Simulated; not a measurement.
# S4GeHgCu2, LDA: a self-consistent calculation at fixed positions

Program: an electronic-structure code (development build), plane waves with its own PAW datasets. The cell is a slab in vacuum. It was generated, and needn't be a real material.

## Input

Lengths are in Å, energies in eV and positions fractional. Keys for the starting density, mixing and convergence are left out.

```yaml
crystal:
  lattice:
    - [10.121077, 0.0, 0.0]
    - [1.514424, -5.267848, 0.0]
    - [0.0, 0.0, 20.96161415]
  atoms:
    - { symbol: S, position: [0.152463, 0.182705, 0.54860856] }
    - { symbol: S, position: [0.522454, 0.000677, 0.50740421] }
    - { symbol: S, position: [0.896339, 0.779107, 0.47614043] }
    - { symbol: S, position: [0.300606, 0.579384, 0.4361697] }
    - { symbol: Ge, position: [0.327297, 0.330941, 0.52744913] }
    - { symbol: Hg, position: [0.084941, 0.957858, 0.45695479] }
    - { symbol: Cu, position: [0.710551, 0.119518, 0.49112892] }
    - { symbol: Cu, position: [0.947752, 0.518538, 0.56383031] }
kpoints:
  mp_grid: { grid: [2, 4, 1], shift: [0.0, 0.0, 0.0] }
magnetization:
  spin_polarized: false
scf:
  occupations: { method: fermi_dirac }
hamiltonian:
  pseudopotentials: { kind: paw }
  xc: lda
basis:
  ecutwfc: 420
efield:
  axis: 3
  dipole_correction: true
```

## Result

- Free energy: -34322.9943 eV per cell, -4290.3743 eV per atom (its zero depends on the PAW datasets)
- Energy extrapolated to zero smearing: -34322.9394 eV per cell
- Valence electrons: 96
- k-points at the start of the run: 6
- Spin: not polarised

Electrons near each atom are the smooth valence density's integral over a sphere (radii in Å: S 1.32, Ge 1.40, Hg 1.40, Cu 1.40). The spheres may overlap, only waves up to 11 Å⁻¹ are summed, and the values aren't ionic charges.

| Atom | Electrons |
|---|---|
| S 1 | 5.34 |
| S 2 | 5.18 |
| S 3 | 5.27 |
| S 4 | 5.11 |
| Ge 5 | 12.99 |
| Hg 6 | 18.60 |
| Cu 7 | 18.40 |
| Cu 8 | 18.24 |

Long-wave Fourier components of the smooth valence density, as its integral over the cell times exp(-iG·r), in electrons:

| h k l | d, Å | Re | Im |
|---|---|---|---|
| 0 0 1 | 20.962 | -91.7 | 2.22 |
| 0 0 2 | 10.481 | 79.7 | -3.90 |
| 1 0 0 | 9.727 | 23.2 | -3.35 |
| 1 0 1 | 8.823 | -23.2 | 4.93 |
| 1 0 -1 | 8.823 | -19.1 | 0.21 |
| 1 0 2 | 7.130 | 18.7 | -4.28 |
| 1 0 -2 | 7.130 | 12.0 | 3.38 |
| 0 0 3 | 6.987 | -62.5 | 4.62 |
| 1 0 3 | 5.675 | -10.4 | 1.31 |
| 1 0 -3 | 5.675 | -3.50 | -6.26 |
| 1 1 0 | 5.284 | -4.61 | 21.1 |
| 0 1 0 | 5.268 | 9.32 | -13.1 |
| 0 0 4 | 5.240 | 43.1 | -4.11 |
| 1 1 1 | 5.123 | 6.20 | -35.3 |

This state isn't known to be the ground state.
